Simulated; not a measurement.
# H4Hf2, a composed functional: a self-consistent calculation at fixed positions

Program: an electronic-structure code (development build), plane waves with its own PAW datasets. The cell is a known structure type with other elements put in, then strained and with its atoms displaced. It was generated, and needn't be a real material.

## Input

Lengths are in Å, energies in eV and positions fractional. Keys for the starting density, mixing and convergence are left out.

```yaml
crystal:
  lattice:
    - [4.852053, 0.026691, 0.012333]
    - [0.026691, 4.666781, 0.150111]
    - [0.008247, 0.100383, 3.234483]
  atoms:
    - { symbol: H, position: [0.339616, 0.298799, 0.027092] }
    - { symbol: H, position: [0.188171, 0.782672, 0.515923] }
    - { symbol: H, position: [0.734362, 0.733579, 0.998235] }
    - { symbol: H, position: [0.84173, 0.252744, 0.448161] }
    - { symbol: Hf, position: [0.986194, 0.998222, 0.044499] }
    - { symbol: Hf, position: [0.491918, 0.484524, 0.501638] }
kpoints:
  mp_grid: { grid: [4, 4, 6], shift: [0.0, 0.0, 0.0] }
magnetization:
  spin_polarized: false
scf:
  occupations: { method: fermi_dirac, width: 0.0727 }
  lower_state_search: "off"
hamiltonian:
  pseudopotentials: { kind: paw }
  xc: { exchange: { rpw86: 0.64, pbe: 0.36 }, correlation: pbe }
basis:
  ecutwfc: 420
```

## Result

- Free energy: -31598.4492 eV per cell, -5266.4082 eV per atom (its zero depends on the PAW datasets)
- Energy extrapolated to zero smearing: -31598.4309 eV per cell
- Valence electrons: 56
- k-points at the start of the run: 52
- Spin: not polarised

Electrons near each atom are the smooth valence density's integral over a sphere (radii in Å: H 0.66, Hf 1.40). The spheres may overlap, only waves up to 11 Å⁻¹ are summed, and the values aren't ionic charges.

| Atom | Electrons |
|---|---|
| H 1 | 0.72 |
| H 2 | 0.70 |
| H 3 | 0.73 |
| H 4 | 0.71 |
| Hf 5 | 23.92 |
| Hf 6 | 23.84 |

Long-wave Fourier components of the smooth valence density, as its integral over the cell times exp(-iG·r), in electrons:

| h k l | d, Å | Re | Im |
|---|---|---|---|
| 1 0 0 | 4.852 | 0.21 | 0.85 |
| 0 1 0 | 4.660 | -0.07 | -1.82 |
| 1 1 0 | 3.379 | 37.1 | 4.77 |
| 1 -1 0 | 3.342 | 37.2 | 0.32 |
| 0 0 1 | 3.230 | -0.67 | -5.15 |
| 0 1 1 | 2.736 | 30.9 | -2.80 |
| 1 0 1 | 2.694 | 30.8 | -2.24 |
| 1 0 -1 | 2.683 | 29.6 | 6.93 |
| 0 1 -1 | 2.579 | 30.2 | 6.07 |
| 2 0 0 | 2.426 | 27.7 | 4.62 |
| 1 1 1 | 2.394 | -2.16 | -4.13 |
| 1 -1 -1 | 2.373 | 1.11 | 5.39 |
| 0 2 0 | 2.330 | 26.2 | 3.58 |
| 1 1 -1 | 2.280 | -2.66 | 3.56 |

This state isn't known to be the ground state.
